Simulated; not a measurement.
# Be8Cs4, r2SCAN with spin-orbit coupling: a self-consistent calculation at fixed positions

Program: an electronic-structure code (development build), plane waves with its own PAW datasets. The cell is a known structure type with other elements put in, at an estimated volume. It was generated, and needn't be a real material.

## Input

Lengths are in Å, energies in eV and positions fractional. Keys for the starting density, mixing and convergence are left out.

```yaml
crystal:
  lattice:
    - [7.102566, 0.0, 0.0]
    - [0.0, 4.222373, 0.0]
    - [0.0, 0.0, 8.514004]
  atoms:
    - { symbol: Be, position: [0.1393, 0.25, 0.4265] }
    - { symbol: Be, position: [0.3607, 0.75, 0.9265] }
    - { symbol: Be, position: [0.6393, 0.25, 0.0735] }
    - { symbol: Be, position: [0.8607, 0.75, 0.5735] }
    - { symbol: Cs, position: [0.2366, 0.25, 0.1215] }
    - { symbol: Cs, position: [0.2634, 0.75, 0.6215] }
    - { symbol: Cs, position: [0.7366, 0.25, 0.3785] }
    - { symbol: Cs, position: [0.7634, 0.75, 0.8785] }
    - { symbol: Be, position: [0.029, 0.25, 0.8387] }
    - { symbol: Be, position: [0.471, 0.75, 0.3387] }
    - { symbol: Be, position: [0.529, 0.25, 0.6613] }
    - { symbol: Be, position: [0.971, 0.75, 0.1613] }
kpoints:
  mp_grid: { grid: [3, 4, 2], shift: [0.5, 0.5, 0.0] }
magnetization:
  noncollinear: true
  spin_orbit: true
scf:
  occupations: { method: fermi_dirac }
hamiltonian:
  pseudopotentials: { kind: paw_fr }
  xc: r2scan
basis:
  ecutwfc: 500
```

## Result

- Free energy: -23409.6913 eV per cell, -1950.8076 eV per atom (its zero depends on the PAW datasets)
- Energy extrapolated to zero smearing: -23409.5531 eV per cell
- Valence electrons: 52
- k-points at the start of the run: 8
- Spin: spinor wavefunctions, with every site's spin moment under 0.01 μB

Electrons near each atom are the smooth valence density's integral over a sphere (radii in Å: Be 1.31, Cs 1.40). The spheres may overlap, only waves up to 11 Å⁻¹ are summed, and the values aren't ionic charges.

| Atom | Electrons |
|---|---|
| Be 1 | 1.41 |
| Be 2 | 1.41 |
| Be 3 | 1.41 |
| Be 4 | 1.41 |
| Cs 5 | 6.84 |
| Cs 6 | 6.84 |
| Cs 7 | 6.84 |
| Cs 8 | 6.84 |
| Be 9 | 1.35 |
| Be 10 | 1.35 |
| Be 11 | 1.35 |
| Be 12 | 1.35 |

Long-wave Fourier components of the smooth valence density, as its integral over the cell times exp(-iG·r), in electrons:

| h k l | d, Å | Re | Im |
|---|---|---|---|
| 1 0 1 | 5.454 | 1.18 | 0.00 |
| 1 0 -1 | 5.454 | 1.18 | 0.00 |
| 0 0 2 | 4.257 | 1.78 | 0.00 |
| 0 1 1 | 3.783 | -10.6 | 0.00 |
| 0 1 -1 | 3.783 | 10.6 | 0.00 |
| 1 0 2 | 3.651 | -13.8 | 0.00 |
| 1 0 -2 | 3.651 | 13.8 | 0.00 |
| 2 0 0 | 3.551 | -13.2 | 0.00 |
| 1 1 1 | 3.339 | -8.76 | 0.00 |
| 1 1 -1 | 3.339 | -8.76 | 0.00 |
| 1 -1 1 | 3.339 | 8.76 | 0.00 |
| 1 -1 -1 | 3.339 | 8.76 | 0.00 |
| 2 0 1 | 3.278 | -1.90 | 0.00 |
| 2 0 -1 | 3.278 | 1.90 | 0.00 |

This state isn't known to be the ground state.
